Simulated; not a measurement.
# Ti2O2Cl2, r2SCAN: a self-consistent calculation at fixed positions

Program: an electronic-structure code (development build), plane waves with its own PAW datasets. The cell is a known structure type with other elements put in, then strained and with its atoms displaced. It was generated, and needn't be a real material.

## Input

Lengths are in Å, energies in eV and positions fractional. Keys for the starting density, mixing and convergence are left out.

```yaml
crystal:
  lattice:
    - [3.745892, 0.013894, -0.035854]
    - [0.012793, 3.40738, 0.014174]
    - [-0.080749, 0.034669, 8.328586]
  atoms:
    - { symbol: Ti, position: [0.260005, 0.751026, 0.103663] }
    - { symbol: Ti, position: [0.75075, 0.267886, 0.887048] }
    - { symbol: O, position: [0.254688, 0.248236, 0.948981] }
    - { symbol: O, position: [0.770598, 0.729836, 0.055896] }
    - { symbol: Cl, position: [0.257124, 0.243971, 0.330001] }
    - { symbol: Cl, position: [0.746864, 0.761218, 0.67658] }
kpoints:
  mp_grid: { grid: [5, 5, 2], shift: [0.0, 0.5, 0.0] }
magnetization:
  spin_polarized: false
scf:
  occupations: { method: fermi_dirac }
  lower_state_search: "off"
hamiltonian:
  pseudopotentials: { kind: paw }
  xc: r2scan
basis:
  ecutwfc: 500
```

## Result

- Free energy: -8322.7815 eV per cell, -1387.1302 eV per atom (its zero depends on the PAW datasets)
- Energy extrapolated to zero smearing: -8322.6902 eV per cell
- Valence electrons: 50
- k-points at the start of the run: 26
- Spin: not polarised

Electrons near each atom are the smooth valence density's integral over a sphere (radii in Å: Ti 1.40, O 0.95, Cl 1.28). The spheres may overlap, only waves up to 11 Å⁻¹ are summed, and the values aren't ionic charges.

| Atom | Electrons |
|---|---|
| Ti 1 | 11.37 |
| Ti 2 | 11.30 |
| O 3 | 5.83 |
| O 4 | 5.82 |
| Cl 5 | 6.21 |
| Cl 6 | 6.25 |

Long-wave Fourier components of the smooth valence density, as its integral over the cell times exp(-iG·r), in electrons:

| h k l | d, Å | Re | Im |
|---|---|---|---|
| 0 0 1 | 8.327 | 22.0 | 0.43 |
| 0 0 2 | 4.164 | 6.19 | 0.25 |
| 1 0 0 | 3.745 | -0.26 | 0.01 |
| 1 0 -1 | 3.441 | 14.3 | -0.34 |
| 0 1 0 | 3.407 | -0.96 | -0.01 |
| 1 0 1 | 3.391 | -13.7 | -0.05 |
| 0 1 1 | 3.163 | 4.40 | 0.13 |
| 0 1 -1 | 3.144 | -6.98 | 0.61 |
| 1 0 -2 | 2.812 | 3.25 | -1.13 |
| 0 0 3 | 2.776 | 4.66 | -1.12 |
| 1 0 2 | 2.758 | -2.64 | -1.26 |
| 0 1 2 | 2.648 | 21.8 | -0.07 |
| 0 1 -2 | 2.626 | -22.9 | 0.83 |
| 1 1 0 | 2.530 | -0.71 | -0.94 |

This state isn't known to be the ground state.
